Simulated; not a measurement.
# Pd12Ga12, r2SCAN: a self-consistent calculation at fixed positions

Program: an electronic-structure code (development build), plane waves with its own PAW datasets. The cell is a slab in vacuum. It was generated, and needn't be a real material.

## Input

Lengths are in Å, energies in eV and positions fractional. Keys for the starting density, mixing and convergence are left out.

```yaml
crystal:
  lattice:
    - [4.761787, 0.0, 0.0]
    - [-0.056789, 4.783791, 0.0]
    - [0.0, 0.0, 25.50753]
  atoms:
    - { symbol: Pd, position: [0.391206, 0.360648, 0.127499], spin: 1.0 }
    - { symbol: Pd, position: [0.418912, 0.382252, 0.308234], spin: 1.0 }
    - { symbol: Pd, position: [0.334849, 0.352202, 0.501249], spin: 1.0 }
    - { symbol: Pd, position: [0.895228, 0.108135, 0.164471], spin: 1.0 }
    - { symbol: Pd, position: [0.960832, 0.12482, 0.335374], spin: 1.0 }
    - { symbol: Pd, position: [0.880527, 0.095204, 0.523798], spin: 1.0 }
    - { symbol: Pd, position: [0.624334, 0.938383, 0.080815], spin: 1.0 }
    - { symbol: Pd, position: [0.595303, 0.855046, 0.259991], spin: 1.0 }
    - { symbol: Pd, position: [0.610045, 0.926069, 0.43266], spin: 1.0 }
    - { symbol: Pd, position: [0.104614, 0.65037, 0.030703], spin: 1.0 }
    - { symbol: Pd, position: [0.099353, 0.613794, 0.202277], spin: 1.0 }
    - { symbol: Pd, position: [0.079512, 0.640055, 0.403518], spin: 1.0 }
    - { symbol: Ga, position: [0.078025, 0.087673, 0.071967] }
    - { symbol: Ga, position: [0.055591, 0.044436, 0.253216] }
    - { symbol: Ga, position: [0.086894, 0.04382, 0.430764] }
    - { symbol: Ga, position: [0.600891, 0.420495, 0.029851] }
    - { symbol: Ga, position: [0.605569, 0.476699, 0.216902] }
    - { symbol: Ga, position: [0.619405, 0.43458, 0.406167] }
    - { symbol: Ga, position: [0.954485, 0.634794, 0.128112] }
    - { symbol: Ga, position: [0.912184, 0.650953, 0.306261] }
    - { symbol: Ga, position: [0.927445, 0.59584, 0.502291] }
    - { symbol: Ga, position: [0.436267, 0.868708, 0.163165] }
    - { symbol: Ga, position: [0.434575, 0.933509, 0.352342] }
    - { symbol: Ga, position: [0.466089, 0.926133, 0.543313] }
kpoints:
  mp_grid: { grid: [4, 4, 1], shift: [0.0, 0.5, 0.0] }
magnetization:
  spin_polarized: true
scf:
  occupations: { method: fermi_dirac, width: 0.0239 }
hamiltonian:
  pseudopotentials: { kind: paw }
  xc: r2scan
basis:
  ecutwfc: 500
```

## Result

- Free energy: -129312.8875 eV per cell, -5388.0370 eV per atom (its zero depends on the PAW datasets)
- Energy extrapolated to zero smearing: -129312.8826 eV per cell
- Valence electrons: 372
- k-points at the start of the run: 8
- Spin: collinear, with every site's spin moment under 0.01 μB

Electrons near each atom are the smooth valence density's integral over a sphere (radii in Å: Pd 1.40, Ga 1.40). The spheres may overlap, only waves up to 11 Å⁻¹ are summed, and the values aren't ionic charges.

| Atom | Electrons |
|---|---|
| Pd 1 | 17.73 |
| Pd 2 | 17.59 |
| Pd 3 | 17.53 |
| Pd 4 | 17.79 |
| Pd 5 | 17.85 |
| Pd 6 | 17.68 |
| Pd 7 | 17.73 |
| Pd 8 | 18.07 |
| Pd 9 | 17.83 |
| Pd 10 | 17.36 |
| Pd 11 | 18.14 |
| Pd 12 | 17.91 |
| Ga 13 | 12.57 |
| Ga 14 | 12.85 |
| Ga 15 | 13.04 |
| Ga 16 | 11.93 |
| Ga 17 | 12.85 |
| Ga 18 | 12.33 |
| Ga 19 | 13.18 |
| Ga 20 | 12.76 |
| Ga 21 | 12.34 |
| Ga 22 | 12.88 |
| Ga 23 | 12.74 |
| Ga 24 | 12.23 |

Long-wave Fourier components of the smooth valence density, as the integral over the cell of the density times exp(-iG·r), in electrons:

| h k l | d, Å | Re | Im |
|---|---|---|---|
| 0 0 1 | 25.508 | -40.8 | -207 |
| 0 0 2 | 12.754 | 27.7 | -19.2 |
| 0 0 3 | 8.502 | -39.8 | -46.9 |
| 0 0 4 | 6.377 | 15.1 | -23.2 |
| 0 0 5 | 5.101 | -22.5 | 0.54 |
| 0 1 0 | 4.784 | 16.4 | 13.5 |
| 1 0 0 | 4.761 | 10.4 | 5.67 |
| 0 1 1 | 4.702 | -6.54 | 3.57 |
| 0 1 -1 | 4.702 | -33.8 | 14.3 |
| 1 0 1 | 4.681 | 3.75 | -9.79 |
| 1 0 -1 | 4.681 | -3.90 | 2.09 |
| 0 1 2 | 4.479 | 1.73 | -9.74 |
| 0 1 -2 | 4.479 | 4.52 | -7.91 |
| 1 0 2 | 4.461 | 3.42 | -1.28 |

This state isn't known to be the ground state.
